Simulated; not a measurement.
# Zn2HgSb2, a composed functional: a self-consistent calculation at fixed positions

Program: an electronic-structure code (development build), plane waves with its own PAW datasets. The cell is a known structure type with other elements put in, then strained and with its atoms displaced. It was generated, and needn't be a real material.

## Input

Lengths are in Å, energies in eV and positions fractional. Keys for the starting density, mixing and convergence are left out.

```yaml
crystal:
  lattice:
    - [2.234445, 3.956531, -0.028102]
    - [-2.196936, 3.934875, -0.083108]
    - [0.094316, -0.110094, 7.539276]
  atoms:
    - { symbol: Zn, position: [0.331136, 0.331766, 0.626909] }
    - { symbol: Zn, position: [0.69461, 0.626374, 0.340964] }
    - { symbol: Hg, position: [0.960742, 0.015773, 0.997192] }
    - { symbol: Sb, position: [0.285948, 0.330982, 0.311475] }
    - { symbol: Sb, position: [0.632985, 0.655816, 0.743398] }
kpoints:
  mp_grid: { grid: [5, 5, 3], shift: [0.5, 0.5, 0.0] }
magnetization:
  spin_polarized: false
scf:
  occupations: { method: fermi_dirac }
  lower_state_search: "off"
hamiltonian:
  pseudopotentials: { kind: paw }
  xc: { exchange: r2scan, correlation: pbe }
basis:
  ecutwfc: 500
```

## Result

- Free energy: -33472.1907 eV per cell, -6694.4381 eV per atom (its zero depends on the PAW datasets)
- Energy extrapolated to zero smearing: -33472.1590 eV per cell
- Valence electrons: 74
- k-points at the start of the run: 38
- Spin: not polarised

Electrons near each atom are the smooth valence density's integral over a sphere (radii in Å: Zn 1.40, Hg 1.40, Sb 1.40). The spheres may overlap, only waves up to 11 Å⁻¹ are summed, and the values aren't ionic charges.

| Atom | Electrons |
|---|---|
| Zn 1 | 11.34 |
| Zn 2 | 11.30 |
| Hg 3 | 18.44 |
| Sb 4 | 13.31 |
| Sb 5 | 13.07 |

Long-wave Fourier components of the smooth valence density, as its integral over the cell times exp(-iG·r), in electrons:

| h k l | d, Å | Re | Im |
|---|---|---|---|
| 0 0 1 | 7.535 | -1.13 | -0.08 |
| 1 1 0 | 3.944 | -4.84 | -1.42 |
| 1 0 0 | 3.880 | -2.96 | 1.72 |
| 0 1 0 | 3.846 | -7.61 | -3.47 |
| 0 0 2 | 3.768 | -7.41 | 6.13 |
| 1 1 -1 | 3.537 | 18.9 | -5.73 |
| 0 1 -1 | 3.477 | 27.7 | 2.22 |
| 1 0 1 | 3.460 | 15.8 | 2.77 |
| 1 1 1 | 3.454 | 25.3 | 3.54 |
| 1 0 -1 | 3.438 | 22.8 | 12.5 |
| 0 1 1 | 3.377 | 17.1 | 4.87 |
| 1 1 -2 | 2.765 | 10.6 | 11.3 |
| 0 1 -2 | 2.741 | 27.8 | -1.84 |
| 1 0 2 | 2.713 | 11.2 | 0.50 |

This state isn't known to be the ground state.
